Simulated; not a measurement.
# Ag2Ga3P, a composed functional: a self-consistent calculation at fixed positions

Program: an electronic-structure code (development build), plane waves with its own PAW datasets. The cell is a crystal's, with a point defect. It was generated, and needn't be a real material.

## Input

Lengths are in Å, energies in eV and positions fractional. Keys for the starting density, mixing and convergence are left out.

```yaml
crystal:
  lattice:
    - [0.004423, 4.081585, 0.030845]
    - [4.008051, 0.004423, 0.01306]
    - [1.983634, 1.989619, -7.19116]
  atoms:
    - { symbol: Ag, position: [0.026608, 0.997971, 0.991207] }
    - { symbol: Ag, position: [0.787603, 0.250834, 0.488207] }
    - { symbol: Ga, position: [0.417534, 0.428115, 0.156374] }
    - { symbol: P, position: [0.169438, 0.631442, 0.675173] }
    - { symbol: Ga, position: [0.295719, 0.88749, 0.320634] }
    - { symbol: Ga, position: [0.575321, 0.613026, 0.837575] }
kpoints:
  mp_grid: { grid: [5, 5, 3], shift: [0.5, 0.5, 0.5] }
magnetization:
  spin_polarized: false
scf:
  occupations: { method: fermi_dirac }
  lower_state_search: "off"
hamiltonian:
  pseudopotentials: { kind: paw }
  xc: { exchange: slater, correlation: pbe }
basis:
  ecutwfc: 420
```

## Result

- Free energy: -26535.6641 eV per cell, -4422.6107 eV per atom (its zero depends on the PAW datasets)
- Energy extrapolated to zero smearing: -26535.6198 eV per cell
- Valence electrons: 82
- k-points at the start of the run: 38
- Spin: not polarised

Electrons near each atom are the smooth valence density's integral over a sphere (radii in Å: Ag 1.40, Ga 1.40, P 1.39). The spheres may overlap, only waves up to 11 Å⁻¹ are summed, and the values aren't ionic charges.

| Atom | Electrons |
|---|---|
| Ag 1 | 17.91 |
| Ag 2 | 17.87 |
| Ga 3 | 12.25 |
| P 4 | 4.32 |
| Ga 5 | 12.12 |
| Ga 6 | 12.15 |

Long-wave Fourier components of the smooth valence density, as its integral over the cell times exp(-iG·r), in electrons:

| h k l | d, Å | Re | Im |
|---|---|---|---|
| 0 0 1 | 7.212 | 5.93 | -7.26 |
| 1 0 0 | 3.942 | -1.66 | -0.80 |
| 1 0 1 | 3.912 | -11.8 | -7.81 |
| 0 1 0 | 3.868 | 3.63 | -3.76 |
| 0 1 1 | 3.855 | -3.18 | 5.39 |
| 0 0 2 | 3.606 | 12.0 | 9.05 |
| 1 0 -1 | 3.135 | 14.5 | -13.9 |
| 1 0 2 | 3.089 | 19.4 | 15.8 |
| 0 1 -1 | 3.088 | 7.40 | 16.5 |
| 0 1 2 | 3.069 | 4.56 | -9.02 |
| 1 1 1 | 2.863 | 7.34 | -0.70 |
| 1 -1 0 | 2.857 | 8.66 | -1.18 |
| 1 1 0 | 2.675 | 34.3 | -11.9 |
| 1 -1 -1 | 2.661 | 40.2 | -8.24 |

This state isn't known to be the ground state.
